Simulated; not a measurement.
# K4Sn4Sb4Au3Al6, r2SCAN: a self-consistent calculation at fixed positions

Program: an electronic-structure code (development build), plane waves with its own PAW datasets. The cell is a stack of two films. It was generated, and needn't be a real material.

## Input

Lengths are in Å, energies in eV and positions fractional. Keys for the starting density, mixing and convergence are left out.

```yaml
crystal:
  lattice:
    - [4.178872, 0.040439, -0.020258]
    - [2.124457, 3.637635, 0.002954]
    - [-0.178517, 0.133128, 36.826881]
  atoms:
    - { symbol: K, position: [0.123002, 0.999429, 0.149123] }
    - { symbol: K, position: [0.137391, 0.960994, 0.49862] }
    - { symbol: K, position: [0.591144, 0.199246, 0.320268] }
    - { symbol: K, position: [0.533551, 0.27775, 0.68385] }
    - { symbol: Sn, position: [0.848607, 0.611739, 0.248082] }
    - { symbol: Sn, position: [0.848977, 0.649464, 0.615781] }
    - { symbol: Sn, position: [0.900524, 0.594516, 0.067439] }
    - { symbol: Sn, position: [0.82142, 0.585433, 0.431618] }
    - { symbol: Sb, position: [0.202606, 0.943667, 0.03317] }
    - { symbol: Sb, position: [0.17516, 0.901228, 0.385119] }
    - { symbol: Sb, position: [0.443021, 0.374782, 0.214458] }
    - { symbol: Sb, position: [0.646749, 0.174067, 0.555856] }
    - { symbol: Au, position: [0.924493, 0.638454, 0.772321] }
    - { symbol: Au, position: [0.413066, 0.920839, 0.862582] }
    - { symbol: Au, position: [0.691655, 0.20779, 0.944882] }
    - { symbol: Al, position: [0.324479, 0.880095, 0.799116] }
    - { symbol: Al, position: [0.743569, 0.183004, 0.880063] }
    - { symbol: Al, position: [0.034589, 0.509896, 0.968754] }
    - { symbol: Al, position: [0.690076, 0.175078, 0.749598] }
    - { symbol: Al, position: [0.066855, 0.53102, 0.833984] }
    - { symbol: Al, position: [0.433611, 0.880582, 0.929106] }
kpoints:
  mp_grid: { grid: [5, 5, 1], shift: [0.5, 0.0, 0.0] }
magnetization:
  spin_polarized: false
scf:
  occupations: { method: fermi_dirac }
  lower_state_search: "off"
hamiltonian:
  pseudopotentials: { kind: paw }
  xc: r2scan
basis:
  ecutwfc: 500
```

## Result

- Free energy: -99052.9738 eV per cell, -4716.8083 eV per atom (its zero depends on the PAW datasets)
- Energy extrapolated to zero smearing: -99052.8730 eV per cell
- Valence electrons: 227
- k-points at the start of the run: 13
- Spin: not polarised

Electrons near each atom are the smooth valence density's integral over a sphere (radii in Å: K 1.40, Sn 1.40, Sb 1.40, Au 1.40, Al 1.40). The spheres may overlap, only waves up to 11 Å⁻¹ are summed, and the values aren't ionic charges.

| Atom | Electrons |
|---|---|
| K 1 | 7.85 |
| K 2 | 7.94 |
| K 3 | 7.87 |
| K 4 | 7.93 |
| Sn 5 | 12.44 |
| Sn 6 | 12.07 |
| Sn 7 | 12.37 |
| Sn 8 | 12.20 |
| Sb 9 | 13.25 |
| Sb 10 | 13.14 |
| Sb 11 | 13.38 |
| Sb 12 | 13.06 |
| Au 13 | 18.41 |
| Au 14 | 18.49 |
| Au 15 | 18.40 |
| Al 16 | 2.53 |
| Al 17 | 2.61 |
| Al 18 | 2.17 |
| Al 19 | 2.59 |
| Al 20 | 2.57 |
| Al 21 | 2.73 |

Long-wave Fourier components of the smooth valence density, as its integral over the cell times exp(-iG·r), in electrons:

| h k l | d, Å | Re | Im |
|---|---|---|---|
| 0 0 1 | 36.825 | 14.3 | 6.04 |
| 0 0 2 | 18.412 | 5.44 | 17.0 |
| 0 0 3 | 12.275 | -6.70 | 9.14 |
| 0 0 4 | 9.206 | 5.08 | -4.52 |
| 0 0 5 | 7.365 | 27.6 | -12.3 |
| 0 0 6 | 6.138 | -33.4 | -19.1 |
| 0 0 7 | 5.261 | -19.8 | 0.83 |
| 0 0 8 | 4.603 | -4.04 | -7.16 |
| 0 0 9 | 4.092 | -4.05 | 11.0 |
| 0 0 10 | 3.683 | -35.6 | 4.11 |
| 1 1 0 | 3.649 | -8.19 | 3.07 |
| 1 1 -1 | 3.633 | 6.68 | 6.39 |
| 1 1 1 | 3.629 | -4.90 | -25.7 |
| 0 1 0 | 3.617 | 6.07 | 10.9 |

This state isn't known to be the ground state.
